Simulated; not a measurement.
# Au2S8K4Si2, r2SCAN: a self-consistent calculation at fixed positions

Program: an electronic-structure code (development build), plane waves with its own PAW datasets. The cell is a known structure type with other elements put in, then strained and with its atoms displaced. It was generated, and needn't be a real material.

## Input

Lengths are in Å, energies in eV and positions fractional. Keys for the starting density, mixing and convergence are left out.

```yaml
crystal:
  lattice:
    - [-5.577999, -0.058208, -0.090721]
    - [2.976824, -0.040364, 11.36564]
    - [2.857432, 6.586177, 0.005913]
  atoms:
    - { symbol: Au, position: [0.635633, 0.243819, 0.26153] }
    - { symbol: Au, position: [0.388072, 0.757036, 0.765529] }
    - { symbol: S, position: [0.31062, 0.370979, 0.024602] }
    - { symbol: S, position: [0.094378, 0.363835, 0.451526] }
    - { symbol: S, position: [0.456287, 0.151823, 0.444492] }
    - { symbol: S, position: [0.716583, 0.133419, 0.048874] }
    - { symbol: S, position: [0.685745, 0.632765, 0.93848] }
    - { symbol: S, position: [0.945169, 0.637184, 0.534573] }
    - { symbol: S, position: [0.591435, 0.872878, 0.539303] }
    - { symbol: S, position: [0.258174, 0.858786, 0.938246] }
    - { symbol: K, position: [0.315255, 0.603532, 0.239827] }
    - { symbol: K, position: [0.956586, 0.889718, 0.25576] }
    - { symbol: K, position: [0.704474, 0.396825, 0.752895] }
    - { symbol: K, position: [0.05176, 0.113899, 0.733101] }
    - { symbol: Si, position: [0.131549, 0.251845, 0.27007] }
    - { symbol: Si, position: [0.884765, 0.74864, 0.747118] }
kpoints:
  mp_grid: { grid: [4, 2, 3], shift: [0.5, 0.0, 0.0] }
magnetization:
  spin_polarized: false
scf:
  occupations: { method: fermi_dirac }
  lower_state_search: "off"
hamiltonian:
  pseudopotentials: { kind: paw }
  xc: r2scan
basis:
  ecutwfc: 500
```

## Result

- Free energy: -41031.1498 eV per cell, -2564.4469 eV per atom (its zero depends on the PAW datasets)
- Energy extrapolated to zero smearing: -41030.9614 eV per cell
- Valence electrons: 130
- k-points at the start of the run: 12
- Spin: not polarised

Electrons near each atom are the smooth valence density's integral over a sphere (radii in Å: Au 1.40, S 1.32, K 1.40, Si 1.40). The spheres may overlap, only waves up to 11 Å⁻¹ are summed, and the values aren't ionic charges.

| Atom | Electrons |
|---|---|
| Au 1 | 18.37 |
| Au 2 | 18.16 |
| S 3 | 5.21 |
| S 4 | 5.52 |
| S 5 | 5.81 |
| S 6 | 5.34 |
| S 7 | 5.38 |
| S 8 | 5.34 |
| S 9 | 5.28 |
| S 10 | 5.58 |
| K 11 | 7.82 |
| K 12 | 7.81 |
| K 13 | 7.83 |
| K 14 | 7.81 |
| Si 15 | 3.63 |
| Si 16 | 3.65 |

Long-wave Fourier components of the smooth valence density, as its integral over the cell times exp(-iG·r), in electrons:

| h k l | d, Å | Re | Im |
|---|---|---|---|
| 0 1 0 | 11.315 | 0.29 | -0.38 |
| 0 0 1 | 6.556 | -0.67 | 0.61 |
| 0 1 -1 | 5.704 | 26.6 | 4.09 |
| 0 2 0 | 5.657 | -37.0 | 0.45 |
| 0 1 1 | 5.641 | -29.5 | 3.19 |
| 1 -1 -1 | 5.068 | 11.9 | -0.16 |
| 1 0 -1 | 5.012 | -14.6 | -1.80 |
| 1 -1 0 | 5.005 | -14.6 | 1.83 |
| 1 0 0 | 4.931 | -15.2 | 1.53 |
| 1 -2 -1 | 4.316 | 28.3 | -1.03 |
| 0 2 -1 | 4.310 | 3.59 | 0.28 |
| 1 -2 0 | 4.291 | 17.2 | -1.62 |
| 0 2 1 | 4.256 | -2.22 | 0.13 |
| 1 1 -1 | 4.214 | -24.8 | -0.94 |

This state isn't known to be the ground state.
